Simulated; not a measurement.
# Tb2Ag2Sb4, r2SCAN: a self-consistent calculation at fixed positions

Program: an electronic-structure code (development build), plane waves with its own PAW datasets. The cell is a known structure type with other elements put in, then strained and with its atoms displaced. It was generated, and needn't be a real material.

## Input

Lengths are in Å, energies in eV and positions fractional. Keys for the starting density, mixing and convergence are left out.

```yaml
crystal:
  lattice:
    - [4.282451, -0.003307, 0.088012]
    - [-0.003307, 4.345981, -0.039427]
    - [0.204463, -0.091595, 10.326182]
  atoms:
    - { symbol: Tb, position: [0.255251, 0.275238, 0.749671] }
    - { symbol: Tb, position: [0.715142, 0.732119, 0.260649] }
    - { symbol: Ag, position: [0.727889, 0.265008, 0.990913] }
    - { symbol: Ag, position: [0.229721, 0.731668, 0.99617] }
    - { symbol: Sb, position: [0.790012, 0.258699, 0.48002] }
    - { symbol: Sb, position: [0.288115, 0.719703, 0.482427] }
    - { symbol: Sb, position: [0.21724, 0.280898, 0.153266] }
    - { symbol: Sb, position: [0.784777, 0.764293, 0.8604] }
kpoints:
  mp_grid: { grid: [4, 4, 2], shift: [0.0, 0.0, 0.0] }
magnetization:
  spin_polarized: false
scf:
  occupations: { method: fermi_dirac }
  lower_state_search: standard
hamiltonian:
  pseudopotentials: { kind: paw }
  xc: r2scan
basis:
  ecutwfc: 500
```

## Result

- Free energy: -61110.8134 eV per cell, -7638.8517 eV per atom (its zero depends on the PAW datasets)
- Energy extrapolated to zero smearing: -61110.6836 eV per cell
- Valence electrons: 136
- k-points at the start of the run: 20
- Spin: not polarised

Electrons near each atom are the smooth valence density's integral over a sphere (radii in Å: Tb 1.40, Ag 1.40, Sb 1.40). The spheres may overlap, only waves up to 11 Å⁻¹ are summed, and the values aren't ionic charges.

| Atom | Electrons |
|---|---|
| Tb 1 | 16.74 |
| Tb 2 | 16.86 |
| Ag 3 | 18.42 |
| Ag 4 | 18.46 |
| Sb 5 | 13.16 |
| Sb 6 | 13.18 |
| Sb 7 | 13.36 |
| Sb 8 | 13.52 |

Long-wave Fourier components of the smooth valence density, as its integral over the cell times exp(-iG·r), in electrons:

| h k l | d, Å | Re | Im |
|---|---|---|---|
| 0 0 1 | 10.319 | 24.2 | -2.58 |
| 0 0 2 | 5.159 | 18.8 | 10.9 |
| 0 1 0 | 4.346 | -11.1 | 0.10 |
| 1 0 0 | 4.280 | 1.11 | -0.35 |
| 0 1 -1 | 4.031 | -11.6 | -2.02 |
| 1 0 1 | 4.011 | 12.8 | 2.25 |
| 0 1 1 | 3.979 | 9.63 | 2.05 |
| 1 0 -1 | 3.898 | -7.28 | -2.63 |
| 0 0 3 | 3.439 | -6.58 | -1.28 |
| 1 0 2 | 3.361 | -19.1 | 1.55 |
| 0 1 -2 | 3.353 | 17.7 | -0.16 |
| 0 1 2 | 3.295 | -19.9 | 3.15 |
| 1 0 -2 | 3.231 | 22.4 | 1.98 |
| 1 -1 0 | 3.051 | -1.78 | 7.51 |

This state isn't known to be the ground state.
